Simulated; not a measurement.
# Ir3Zr3Ge3, r2SCAN with spin-orbit coupling: a self-consistent calculation at fixed positions

Program: an electronic-structure code (development build), plane waves with its own PAW datasets. The cell is a known structure type with other elements put in, at an estimated volume. It was generated, and needn't be a real material.

## Input

Lengths are in Å, energies in eV and positions fractional. Keys for the starting density, mixing and convergence are left out.

```yaml
crystal:
  lattice:
    - [6.860758, 0.0, 0.0]
    - [-3.430379, 5.941595, 0.0]
    - [0.0, 0.0, 3.431316]
  atoms:
    - { symbol: Ir, position: [0.0, 0.0, 0.5] }
    - { symbol: Zr, position: [0.602, 0.0, 0.5] }
    - { symbol: Zr, position: [0.398, 0.398, 0.5] }
    - { symbol: Zr, position: [0.0, 0.602, 0.5] }
    - { symbol: Ge, position: [0.265, 0.0, 0.0] }
    - { symbol: Ge, position: [0.735, 0.735, 0.0] }
    - { symbol: Ge, position: [0.0, 0.265, 0.0] }
    - { symbol: Ir, position: [0.3333, 0.6667, 0.0] }
    - { symbol: Ir, position: [0.6667, 0.3333, 0.0] }
kpoints:
  mp_grid: { grid: [3, 3, 5], shift: [0.0, 0.0, 0.5] }
magnetization:
  noncollinear: true
  spin_orbit: true
scf:
  occupations: { method: fermi_dirac }
hamiltonian:
  pseudopotentials: { kind: paw_fr }
  xc: r2scan
basis:
  ecutwfc: 500
```

## Result

- Free energy: -61249.5226 eV per cell, -6805.5025 eV per atom (its zero depends on the PAW datasets)
- Energy extrapolated to zero smearing: -61249.5006 eV per cell
- Valence electrons: 129
- k-points at the start of the run: 12
- Spin: spinor wavefunctions, with every site's spin moment under 0.01 μB

Electrons near each atom are the smooth valence density's integral over a sphere (radii in Å: Ir 1.40, Zr 1.40, Ge 1.40). The spheres may overlap, only waves up to 11 Å⁻¹ are summed, and the values aren't ionic charges.

| Atom | Electrons |
|---|---|
| Ir 1 | 16.59 |
| Zr 2 | 10.26 |
| Zr 3 | 10.26 |
| Zr 4 | 10.26 |
| Ge 5 | 13.52 |
| Ge 6 | 13.52 |
| Ge 7 | 13.52 |
| Ir 8 | 16.57 |
| Ir 9 | 16.57 |

Long-wave Fourier components of the smooth valence density, as the integral over the cell of the density times exp(-iG·r), in electrons:

| h k l | d, Å | Re | Im |
|---|---|---|---|
| 1 0 0 | 5.942 | 4.24 | 0.00 |
| 0 1 0 | 5.942 | 4.24 | 0.00 |
| 1 -1 0 | 5.942 | 4.22 | 0.00 |
| 0 0 1 | 3.431 | 22.0 | 0.00 |
| 1 1 0 | 3.430 | 12.7 | -7.90 |
| 2 -1 0 | 3.430 | 12.7 | 7.90 |
| 1 -2 0 | 3.430 | 12.7 | -7.90 |
| 0 1 1 | 2.971 | -8.52 | 0.00 |
| 0 1 -1 | 2.971 | -8.52 | 0.00 |
| 1 0 1 | 2.971 | -8.52 | 0.00 |
| 1 0 -1 | 2.971 | -8.52 | 0.00 |
| 1 -1 1 | 2.971 | -8.53 | 0.00 |
| 1 -1 -1 | 2.971 | -8.53 | 0.00 |
| 2 0 0 | 2.971 | -0.17 | 0.00 |

This state isn't known to be the ground state.
